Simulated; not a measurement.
# Ir6Zr2, a composed functional: a self-consistent calculation at fixed positions

Program: an electronic-structure code (development build), plane waves with its own PAW datasets. The cell is a known structure type with other elements put in, at an estimated volume. It was generated, and needn't be a real material.

## Input

Lengths are in Å, energies in eV and positions fractional. Keys for the starting density, mixing and convergence are left out.

```yaml
crystal:
  lattice:
    - [5.70510435, 0.0, 0.0]
    - [-2.85255218, 4.94076661, 0.0]
    - [0.0, 0.0, 4.62447623]
  atoms:
    - { symbol: Ir, position: [0.829, 0.658, 0.25] }
    - { symbol: Ir, position: [0.171, 0.829, 0.75] }
    - { symbol: Ir, position: [0.342, 0.171, 0.25] }
    - { symbol: Ir, position: [0.171, 0.342, 0.75] }
    - { symbol: Ir, position: [0.829, 0.171, 0.25] }
    - { symbol: Ir, position: [0.658, 0.829, 0.75] }
    - { symbol: Zr, position: [0.3333, 0.6667, 0.25] }
    - { symbol: Zr, position: [0.6666, 0.3333, 0.75] }
kpoints:
  mp_grid: { grid: [4, 4, 4], shift: [0.0, 0.0, 0.0] }
magnetization:
  spin_polarized: false
scf:
  occupations: { method: gaussian, width: 0.0139 }
  lower_state_search: "off"
hamiltonian:
  pseudopotentials: { kind: paw }
  xc: { exchange: { rpw86: 0.31, pbe: 0.69 }, correlation: pbe }
basis:
  ecutwfc: 420
```

## Result

- Free energy: -80151.6548 eV per cell, -10018.9569 eV per atom (its zero depends on the PAW datasets)
- Energy extrapolated to zero smearing: -80151.6540 eV per cell
- Valence electrons: 126
- k-points at the start of the run: 21
- Spin: not polarised

Electrons near each atom are the smooth valence density's integral over a sphere (radii in Å: Ir 1.40, Zr 1.40). The spheres may overlap, only waves up to 11 Å⁻¹ are summed, and the values aren't ionic charges.

| Atom | Electrons |
|---|---|
| Ir 1 | 16.00 |
| Ir 2 | 16.00 |
| Ir 3 | 16.00 |
| Ir 4 | 16.00 |
| Ir 5 | 16.00 |
| Ir 6 | 16.00 |
| Zr 7 | 10.30 |
| Zr 8 | 10.30 |

Long-wave Fourier components of the smooth valence density, as its integral over the cell times exp(-iG·r), in electrons:

| h k l | d, Å | Re | Im |
|---|---|---|---|
| 0 1 0 | 4.941 | 2.19 | 0.00 |
| 1 0 0 | 4.941 | 2.18 | 0.00 |
| 1 -1 0 | 4.941 | 2.18 | 0.00 |
| 0 1 1 | 3.376 | -8.68 | 0.00 |
| 0 1 -1 | 3.376 | 8.68 | 0.00 |
| 1 0 1 | 3.376 | 8.69 | 0.00 |
| 1 0 -1 | 3.376 | -8.69 | 0.00 |
| 1 -1 1 | 3.376 | -8.69 | 0.00 |
| 1 -1 -1 | 3.376 | 8.69 | 0.00 |
| 1 1 0 | 2.853 | -7.56 | 0.00 |
| 1 -2 0 | 2.853 | -7.56 | 0.00 |
| 2 -1 0 | 2.853 | -7.56 | 0.01 |
| 0 2 0 | 2.470 | -28.2 | 0.00 |
| 2 0 0 | 2.470 | -28.2 | 0.00 |

This state isn't known to be the ground state.
